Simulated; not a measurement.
# Sr3Pd, a composed functional: a self-consistent calculation at fixed positions

Program: an electronic-structure code (development build), plane waves with its own PAW datasets. The cell is a known structure type with other elements put in, at an estimated volume. It was generated, and needn't be a real material.

## Input

Lengths are in Å, energies in eV and positions fractional. Keys for the starting density, mixing and convergence are left out.

```yaml
crystal:
  lattice:
    - [0.0, 4.01888462, 4.01888462]
    - [4.01888462, 0.0, 4.01888462]
    - [4.01888462, 4.01888462, 0.0]
  atoms:
    - { symbol: Sr, position: [0.25, 0.25, 0.25] }
    - { symbol: Sr, position: [0.75, 0.75, 0.75] }
    - { symbol: Sr, position: [0.5, 0.5, 0.5] }
    - { symbol: Pd, position: [0.0, 0.0, 0.0] }
kpoints:
  mp_grid: { grid: [4, 4, 4], shift: [0.0, 0.0, 0.0] }
magnetization:
  spin_polarized: false
scf:
  occupations: { method: fermi_dirac }
  lower_state_search: "off"
hamiltonian:
  pseudopotentials: { kind: paw }
  xc: { exchange: rpw86, correlation: lyp }
basis:
  ecutwfc: 420
```

## Result

- Free energy: -17758.0372 eV per cell, -4439.5093 eV per atom (its zero depends on the PAW datasets)
- Energy extrapolated to zero smearing: -17757.9682 eV per cell
- Valence electrons: 48
- k-points at the start of the run: 8
- Spin: not polarised

Electrons near each atom are the smooth valence density's integral over a sphere (radii in Å: Sr 1.40, Pd 1.40). The spheres may overlap, only waves up to 11 Å⁻¹ are summed, and the values aren't ionic charges.

| Atom | Electrons |
|---|---|
| Sr 1 | 8.09 |
| Sr 2 | 8.09 |
| Sr 3 | 8.14 |
| Pd 4 | 17.09 |

Long-wave Fourier components of the smooth valence density, as its integral over the cell times exp(-iG·r), in electrons:

| h k l | d, Å | Re | Im |
|---|---|---|---|
| 0 0 1 | 4.641 | 8.28 | 0.00 |
| 0 1 0 | 4.641 | 8.28 | 0.00 |
| 1 0 0 | 4.641 | 8.28 | 0.00 |
| 1 1 1 | 4.641 | 8.28 | 0.00 |
| 0 1 1 | 4.019 | 7.97 | 0.00 |
| 1 0 1 | 4.019 | 7.97 | 0.00 |
| 1 1 0 | 4.019 | 7.97 | 0.00 |
| 0 1 -1 | 2.842 | 24.0 | 0.00 |
| 1 0 -1 | 2.842 | 24.0 | 0.00 |
| 1 1 2 | 2.842 | 24.0 | 0.00 |
| 1 2 1 | 2.842 | 24.0 | 0.00 |
| 1 -1 0 | 2.842 | 24.0 | 0.00 |
| 2 1 1 | 2.842 | 24.0 | 0.00 |
| 0 1 2 | 2.424 | 5.96 | 0.00 |

This state isn't known to be the ground state.
